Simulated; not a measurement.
# F3WMn, a composed functional: a self-consistent calculation at fixed positions

Program: an electronic-structure code (development build), plane waves with its own PAW datasets. The cell is a known structure type with other elements put in, then strained and with its atoms displaced. It was generated, and needn't be a real material.

## Input

Lengths are in Å, energies in eV and positions fractional. Keys for the starting density, mixing and convergence are left out.

```yaml
crystal:
  lattice:
    - [3.793689, -0.032546, 0.05618]
    - [-0.032546, 3.855188, -0.009642]
    - [0.05618, -0.009642, 3.899022]
  atoms:
    - { symbol: F, position: [0.459332, 0.988596, 0.987182] }
    - { symbol: F, position: [0.022293, 0.506296, 0.008501] }
    - { symbol: F, position: [0.999021, 0.005153, 0.498211] }
    - { symbol: W, position: [0.494482, 0.472066, 0.555496], spin: 1.0 }
    - { symbol: Mn, position: [0.993155, 0.984621, 0.039929], spin: 4.5 }
kpoints:
  mp_grid: { grid: [3, 3, 3], shift: [0, 0, 0] }
magnetization:
  spin_polarized: true
scf:
  occupations: { method: fermi_dirac }
hamiltonian:
  pseudopotentials: { kind: paw }
  xc:
    exchange: hjs_pbesol
    correlation: pbesol
    exx: { coeff: 0.236, omega: 0.187 }
basis:
  ecutwfc: 420
```

## Result

The hybrid ran on the mesh above. Its free energy and density were then corrected to a 5×5×5 mesh, by adding the change that a PBEsol run showed between the two meshes.

- Free energy: -16566.2281 eV per cell, -3313.2456 eV per atom (its zero depends on the PAW datasets)
- Valence electrons: 50
- k-points at the start of the run: 14
- Spin: collinear
- Total spin moment of the cell: about 0.1 μB

Electrons near each atom are the smooth valence density's integral over a sphere (radii in Å: F 0.96, W 1.40, Mn 1.40). The spheres may overlap, only waves up to 11 Å⁻¹ are summed, and the values aren't ionic charges. The spin moments are the program's own, from other spheres that don't overlap.

| Atom | Electrons | Spin moment, μB |
|---|---|---|
| F 1 | 6.86 | 0.02 |
| F 2 | 6.83 | 0.03 |
| F 3 | 6.83 | 0.03 |
| W 4 | 12.08 | -2.92 |
| Mn 5 | 15.79 | 3.76 |

Long-wave Fourier components of the smooth valence density, as its integral over the cell times exp(-iG·r), in electrons:

| h k l | d, Å | Re | Im |
|---|---|---|---|
| 0 0 1 | 3.898 | 8.64 | 0.33 |
| 0 1 0 | 3.855 | 8.54 | 0.00 |
| 1 0 0 | 3.792 | 8.57 | -2.13 |
| 1 0 1 | 2.759 | 11.0 | -6.92 |
| 0 1 -1 | 2.747 | 9.88 | 6.82 |
| 0 1 1 | 2.735 | 11.1 | -1.29 |
| 1 -1 0 | 2.726 | 11.3 | -1.69 |
| 1 1 0 | 2.681 | 11.2 | 1.84 |
| 1 0 -1 | 2.679 | 10.3 | 3.95 |
| 1 -1 1 | 2.260 | -9.62 | -0.90 |
| 1 1 1 | 2.227 | -9.39 | -0.93 |
| 1 -1 -1 | 2.209 | -9.86 | 0.24 |
| 1 1 -1 | 2.191 | -9.42 | 0.22 |
| 0 0 2 | 1.949 | 21.1 | -5.78 |

This state isn't known to be the ground state.
